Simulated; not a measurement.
# H4Hf2, a composed functional: a self-consistent calculation at fixed positions

Program: an electronic-structure code (development build), plane waves with its own PAW datasets. The cell is disordered. It was generated, and needn't be a real material.

## Input

Lengths are in Å, energies in eV and positions fractional. Keys for the starting density, mixing and convergence are left out.

```yaml
crystal:
  lattice:
    - [3.72955, -0.708989, 0.022548]
    - [-0.315163, 3.374335, -0.339573]
    - [0.15815, -0.663387, 4.521602]
  atoms:
    - { symbol: H, position: [0.658274, 0.527323, 0.625615] }
    - { symbol: H, position: [0.535678, 0.038651, 0.656223] }
    - { symbol: H, position: [0.281123, 0.17848, 0.106013] }
    - { symbol: H, position: [0.430405, 0.46845, 0.28862] }
    - { symbol: Hf, position: [0.737737, 0.0431, 0.228076] }
    - { symbol: Hf, position: [0.144217, 0.526708, 0.798483] }
kpoints:
  mp_grid: { grid: [5, 6, 4], shift: [0.0, 0.0, 0.5] }
magnetization:
  spin_polarized: false
scf:
  occupations: { method: cold, width: 0.0179 }
  lower_state_search: "off"
hamiltonian:
  pseudopotentials: { kind: paw }
  xc: { exchange: r2scan, correlation: pbe }
basis:
  ecutwfc: 500
```

## Result

- Free energy: -31524.5158 eV per cell, -5254.0860 eV per atom (its zero depends on the PAW datasets)
- Energy extrapolated to zero smearing: -31524.5159 eV per cell
- Valence electrons: 56
- k-points at the start of the run: 60
- Spin: not polarised

Electrons near each atom are the smooth valence density's integral over a sphere (radii in Å: H 0.66, Hf 1.40). The spheres may overlap, only waves up to 11 Å⁻¹ are summed, and the values aren't ionic charges.

| Atom | Electrons |
|---|---|
| H 1 | 0.68 |
| H 2 | 0.66 |
| H 3 | 0.72 |
| H 4 | 0.69 |
| Hf 5 | 24.15 |
| Hf 6 | 24.06 |

Long-wave Fourier components of the smooth valence density, as its integral over the cell times exp(-iG·r), in electrons:

| h k l | d, Å | Re | Im |
|---|---|---|---|
| 0 0 1 | 4.433 | 8.71 | -0.81 |
| 1 0 0 | 3.648 | 8.57 | 3.94 |
| 0 1 0 | 3.180 | -0.80 | -2.53 |
| 0 1 -1 | 2.934 | 5.38 | 31.8 |
| 1 0 -1 | 2.818 | -24.2 | -13.4 |
| 1 0 1 | 2.816 | 31.4 | 8.35 |
| 1 -1 0 | 2.799 | -17.1 | 26.0 |
| 1 -1 1 | 2.625 | 0.87 | -1.63 |
| 0 1 1 | 2.335 | -8.31 | -26.6 |
| 0 0 2 | 2.216 | -24.5 | 2.75 |
| 1 -1 -1 | 2.172 | -7.28 | 10.0 |
| 1 1 0 | 2.130 | -4.01 | 23.9 |
| 0 1 -2 | 2.062 | 1.35 | 12.2 |
| 1 1 -1 | 2.052 | -3.77 | 13.4 |

This state isn't known to be the ground state.
